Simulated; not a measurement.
# NbF6Cs2, PBE: a self-consistent calculation at fixed positions

Program: an electronic-structure code (development build), plane waves with its own PAW datasets. The cell is disordered. It was generated, and needn't be a real material.

## Input

Lengths are in Å, energies in eV and positions fractional. Keys for the starting density, mixing and convergence are left out.

```yaml
crystal:
  lattice:
    - [5.989208, -0.102574, -0.695736]
    - [-0.238081, 5.88591, -0.316157]
    - [0.146784, 0.015421, 4.626989]
  atoms:
    - { symbol: Nb, position: [0.55841, 0.571805, 0.299584] }
    - { symbol: F, position: [0.14361, 0.383427, 0.325688] }
    - { symbol: F, position: [0.973597, 0.78822, 0.350376] }
    - { symbol: F, position: [0.317764, 0.305959, 0.060739] }
    - { symbol: F, position: [0.200058, 0.66622, 0.280874] }
    - { symbol: F, position: [0.351108, 0.610682, 0.899043] }
    - { symbol: F, position: [0.600665, 0.224058, 0.088888] }
    - { symbol: Cs, position: [0.396353, 0.064011, 0.560162] }
    - { symbol: Cs, position: [0.925152, 0.452815, 0.813265] }
kpoints:
  mp_grid: { grid: [3, 3, 4], shift: [0.5, 0.5, 0.0] }
magnetization:
  spin_polarized: false
scf:
  occupations: { method: fermi_dirac }
  lower_state_search: "off"
hamiltonian:
  pseudopotentials: { kind: paw }
  xc: pbe
basis:
  ecutwfc: 420
```

## Result

- Free energy: -20733.5932 eV per cell, -2303.7326 eV per atom (its zero depends on the PAW datasets)
- Energy extrapolated to zero smearing: -20733.4364 eV per cell
- Valence electrons: 73
- k-points at the start of the run: 19
- Spin: not polarised

Electrons near each atom are the smooth valence density's integral over a sphere (radii in Å: Nb 1.40, F 0.96, Cs 1.40). The spheres may overlap, only waves up to 11 Å⁻¹ are summed, and the values aren't ionic charges.

| Atom | Electrons |
|---|---|
| Nb 1 | 10.96 |
| F 2 | 6.72 |
| F 3 | 6.64 |
| F 4 | 6.73 |
| F 5 | 6.73 |
| F 6 | 6.68 |
| F 7 | 6.70 |
| Cs 8 | 6.75 |
| Cs 9 | 6.73 |

Long-wave Fourier components of the smooth valence density, as its integral over the cell times exp(-iG·r), in electrons:

| h k l | d, Å | Re | Im |
|---|---|---|---|
| 1 0 0 | 6.000 | -8.53 | -15.2 |
| 0 1 0 | 5.882 | -22.5 | -0.75 |
| 0 0 1 | 4.606 | 2.77 | -20.9 |
| 1 -1 0 | 4.322 | -0.47 | -1.33 |
| 1 1 0 | 4.088 | 0.79 | 12.2 |
| 1 0 -1 | 3.817 | -3.66 | -1.89 |
| 0 1 -1 | 3.729 | -9.75 | -17.4 |
| 0 1 1 | 3.532 | -2.19 | -1.96 |
| 1 0 1 | 3.509 | -12.2 | -0.51 |
| 1 1 -1 | 3.218 | -5.15 | 9.70 |
| 1 -1 -1 | 3.186 | 0.55 | 10.7 |
| 1 -1 1 | 3.119 | -2.20 | -3.92 |
| 2 0 0 | 3.000 | 3.51 | -1.62 |
| 0 2 0 | 2.941 | -6.82 | -5.94 |

This state isn't known to be the ground state.
